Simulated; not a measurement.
# Cs2Y5Na, r2SCAN +U: a self-consistent calculation at fixed positions

Program: an electronic-structure code (development build), plane waves with its own PAW datasets. The cell is a known structure type with other elements put in, at an estimated volume. It was generated, and needn't be a real material.

## Input

Lengths are in Å, energies in eV and positions fractional. Keys for the starting density, mixing and convergence are left out.

```yaml
crystal:
  lattice:
    - [5.511903, 0.0, 0.0]
    - [0.0, 5.511903, 0.0]
    - [0.0, 0.0, 7.651328]
  atoms:
    - { symbol: Cs, position: [0.5, 0.5, 0.0] }
    - { symbol: "Y", position: [0.5, 0.0, 0.25] }
    - { symbol: "Y", position: [0.0, 0.5, 0.25] }
    - { symbol: "Y", position: [0.5, 0.0, 0.75] }
    - { symbol: "Y", position: [0.0, 0.5, 0.75] }
    - { symbol: Cs, position: [0.0, 0.0, 0.5] }
    - { symbol: "Y", position: [0.0, 0.0, 0.0] }
    - { symbol: Na, position: [0.5, 0.5, 0.5] }
kpoints:
  mp_grid: { grid: [3, 3, 3], shift: [0.0, 0.0, 0.0] }
magnetization:
  spin_polarized: false
scf:
  occupations: { method: cold, width: 0.0204 }
  lower_state_search: "off"
hamiltonian:
  pseudopotentials: { kind: paw }
  xc: r2scan
  hubbard:
    projectors: all-electron-ortho-atomic
    sites: [{ species: "Y", l: d, u_eff: 6.65 }]
basis:
  ecutwfc: 500
```

## Result

- Free energy: -32126.8793 eV per cell, -4015.8599 eV per atom (its zero depends on the PAW datasets)
- Energy extrapolated to zero smearing: -32126.8792 eV per cell
- Valence electrons: 82
- k-points at the start of the run: 6
- Spin: not polarised

Electrons near each atom are the smooth valence density's integral over a sphere (radii in Å: Cs 1.40, Y 1.40, Na 1.40). The spheres may overlap, only waves up to 11 Å⁻¹ are summed, and the values aren't ionic charges.

| Atom | Electrons |
|---|---|
| Cs 1 | 6.90 |
| Y 2 | 8.93 |
| Y 3 | 8.93 |
| Y 4 | 8.93 |
| Y 5 | 8.93 |
| Cs 6 | 6.89 |
| Y 7 | 8.71 |
| Na 8 | 8.46 |

Eigenvalues of the Hubbard occupation matrices (for one spin):

- Y 2 4d: 0.05 0.06 0.06 0.32 0.65
- Y 3 4d: 0.05 0.06 0.06 0.32 0.65
- Y 4 4d: 0.05 0.06 0.06 0.32 0.65
- Y 5 4d: 0.05 0.06 0.06 0.32 0.65
- Y 7 4d: 0.10 0.11 0.13 0.22 0.22

Long-wave Fourier components of the smooth valence density, as its integral over the cell times exp(-iG·r), in electrons:

| h k l | d, Å | Re | Im |
|---|---|---|---|
| 0 0 1 | 7.651 | 1.00 | 0.00 |
| 0 1 0 | 5.512 | 0.38 | 0.00 |
| 1 0 0 | 5.512 | 0.38 | 0.00 |
| 0 1 1 | 4.472 | 4.42 | 0.00 |
| 0 1 -1 | 4.472 | 4.42 | 0.00 |
| 1 0 1 | 4.472 | 4.42 | 0.00 |
| 1 0 -1 | 4.472 | 4.42 | 0.00 |
| 1 1 0 | 3.897 | -4.43 | 0.00 |
| 1 -1 0 | 3.897 | -4.43 | 0.00 |
| 0 0 2 | 3.826 | -3.80 | 0.00 |
| 1 1 1 | 3.473 | -1.15 | 0.00 |
| 1 1 -1 | 3.473 | -1.15 | 0.00 |
| 1 -1 1 | 3.473 | -1.15 | 0.00 |
| 1 -1 -1 | 3.473 | -1.15 | 0.00 |

A later search on this cell and these settings reached a lower state, so the state above isn't the ground state.
